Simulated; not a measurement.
# Pd4Sb4Te4Se, PBE: a self-consistent calculation at fixed positions

Program: an electronic-structure code (development build), plane waves with its own PAW datasets. The cell is a crystal's, with a point defect. It was generated, and needn't be a real material.

## Input

Lengths are in Å, energies in eV and positions fractional. Keys for the starting density, mixing and convergence are left out.

```yaml
crystal:
  lattice:
    - [6.947443, 0.026376, 0.031472]
    - [0.026376, 6.851643, 0.012675]
    - [0.031472, 0.012675, 6.895739]
  atoms:
    - { symbol: Pd, position: [0.995128, 0.991953, 0.999476] }
    - { symbol: Pd, position: [0.499519, 0.998747, 0.480222] }
    - { symbol: Pd, position: [0.511631, 0.510931, 0.99485] }
    - { symbol: Pd, position: [0.000351, 0.500088, 0.508158] }
    - { symbol: Sb, position: [0.617434, 0.623342, 0.620611] }
    - { symbol: Sb, position: [0.876556, 0.369439, 0.137088] }
    - { symbol: Sb, position: [0.123155, 0.864498, 0.366151] }
    - { symbol: Sb, position: [0.378727, 0.135498, 0.874842] }
    - { symbol: Te, position: [0.382497, 0.38116, 0.374063] }
    - { symbol: Te, position: [0.126008, 0.623491, 0.879802] }
    - { symbol: Te, position: [0.880418, 0.13061, 0.631934] }
    - { symbol: Te, position: [0.617545, 0.881661, 0.120189] }
    - { symbol: Se, position: [0.187031, 0.044216, 0.612504] }
kpoints:
  mp_grid: { grid: [3, 3, 3], shift: [0.5, 0.5, 0.5] }
magnetization:
  spin_polarized: false
scf:
  occupations: { method: fermi_dirac, width: 0.0103 }
  lower_state_search: "off"
hamiltonian:
  pseudopotentials: { kind: paw }
  xc: pbe
total_charge: 1
basis:
  ecutwfc: 420
```

## Result

- Free energy: -87226.6683 eV per cell, -6709.7437 eV per atom (its zero depends on the PAW datasets)
- Energy extrapolated to zero smearing: -87226.6661 eV per cell
- Valence electrons: 211
- k-points at the start of the run: 14
- Spin: not polarised

Electrons near each atom are the smooth valence density's integral over a sphere (radii in Å: Pd 1.40, Sb 1.40, Te 1.40, Se 1.40). The spheres may overlap, only waves up to 11 Å⁻¹ are summed, and the values aren't ionic charges.

| Atom | Electrons |
|---|---|
| Pd 1 | 17.19 |
| Pd 2 | 17.34 |
| Pd 3 | 17.15 |
| Pd 4 | 17.16 |
| Sb 5 | 12.90 |
| Sb 6 | 12.87 |
| Sb 7 | 13.31 |
| Sb 8 | 13.09 |
| Te 9 | 14.01 |
| Te 10 | 13.97 |
| Te 11 | 14.27 |
| Te 12 | 14.00 |
| Se 13 | 16.09 |

Long-wave Fourier components of the smooth valence density, as its integral over the cell times exp(-iG·r), in electrons:

| h k l | d, Å | Re | Im |
|---|---|---|---|
| 1 0 0 | 6.947 | 4.58 | -12.5 |
| 0 0 1 | 6.896 | -10.3 | 7.78 |
| 0 1 0 | 6.851 | 12.5 | -2.76 |
| 1 0 1 | 4.916 | 4.24 | 17.1 |
| 1 1 0 | 4.897 | 3.40 | -11.8 |
| 1 0 -1 | 4.872 | -11.9 | 3.48 |
| 0 1 1 | 4.869 | -4.07 | 11.3 |
| 1 -1 0 | 4.860 | 7.14 | -8.12 |
| 0 1 -1 | 4.851 | -11.1 | -0.12 |
| 1 1 1 | 4.010 | 30.7 | 13.2 |
| 1 -1 1 | 3.979 | 23.6 | 14.9 |
| 1 1 -1 | 3.976 | 14.4 | 7.74 |
| 1 -1 -1 | 3.965 | 13.0 | -0.07 |
| 2 0 0 | 3.474 | 47.5 | -9.46 |

This state isn't known to be the ground state.
